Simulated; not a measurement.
# Ba4Te4, r2SCAN: a self-consistent calculation at fixed positions

Program: an electronic-structure code (development build), plane waves with its own PAW datasets. The cell is strained, with displaced atoms. It was generated, and needn't be a real material.

## Input

Lengths are in Å, energies in eV and positions fractional. Keys for the starting density, mixing and convergence are left out.

```yaml
crystal:
  lattice:
    - [-3.368639, 3.479073, 7.062412]
    - [3.369389, -3.459109, 7.052805]
    - [3.466414, 3.566491, 0.005178]
  atoms:
    - { symbol: Ba, position: [0.022799, 0.966205, 0.028178] }
    - { symbol: Ba, position: [0.980181, 0.480222, 0.49058] }
    - { symbol: Ba, position: [0.476653, 0.020692, 0.560121] }
    - { symbol: Ba, position: [0.517715, 0.541236, 0.982643] }
    - { symbol: Te, position: [0.242808, 0.237079, 0.016092] }
    - { symbol: Te, position: [0.236246, 0.76679, 0.483221] }
    - { symbol: Te, position: [0.734437, 0.275794, 0.467728] }
    - { symbol: Te, position: [0.739782, 0.750201, 0.933964] }
kpoints:
  mp_grid: { grid: [3, 3, 4], shift: [0.0, 0.5, 0.5] }
magnetization:
  spin_polarized: false
scf:
  occupations: { method: fermi_dirac, width: 0.0115 }
  lower_state_search: "off"
hamiltonian:
  pseudopotentials: { kind: paw }
  xc: r2scan
basis:
  ecutwfc: 500
```

## Result

- Free energy: -51852.5833 eV per cell, -6481.5729 eV per atom (its zero depends on the PAW datasets)
- Energy extrapolated to zero smearing: -51852.5833 eV per cell
- Valence electrons: 104
- k-points at the start of the run: 18
- Spin: not polarised

Electrons near each atom are the smooth valence density's integral over a sphere (radii in Å: Ba 1.40, Te 1.40). The spheres may overlap, only waves up to 11 Å⁻¹ are summed, and the values aren't ionic charges.

| Atom | Electrons |
|---|---|
| Ba 1 | 7.37 |
| Ba 2 | 7.36 |
| Ba 3 | 7.37 |
| Ba 4 | 7.38 |
| Te 5 | 14.25 |
| Te 6 | 14.28 |
| Te 7 | 14.23 |
| Te 8 | 14.29 |

Long-wave Fourier components of the smooth valence density, as its integral over the cell times exp(-iG·r), in electrons:

| h k l | d, Å | Re | Im |
|---|---|---|---|
| 1 0 0 | 7.983 | -0.47 | -0.46 |
| 0 1 0 | 7.969 | 0.47 | 1.85 |
| 1 1 0 | 7.058 | -0.17 | -8.34 |
| 0 0 1 | 4.971 | -0.52 | 1.49 |
| 1 -1 0 | 4.834 | 0.44 | -8.38 |
| 1 0 1 | 4.268 | -5.39 | -5.02 |
| 0 1 -1 | 4.261 | 9.07 | 1.71 |
| 2 1 0 | 4.234 | 0.83 | 0.95 |
| 1 2 0 | 4.227 | -2.49 | 7.35 |
| 0 1 1 | 4.176 | -4.95 | 3.58 |
| 1 0 -1 | 4.173 | 4.28 | 3.18 |
| 1 1 1 | 4.068 | -25.7 | -10.6 |
| 1 1 -1 | 4.060 | -26.1 | 7.89 |
| 2 0 0 | 3.992 | -26.4 | -6.70 |

This state isn't known to be the ground state.
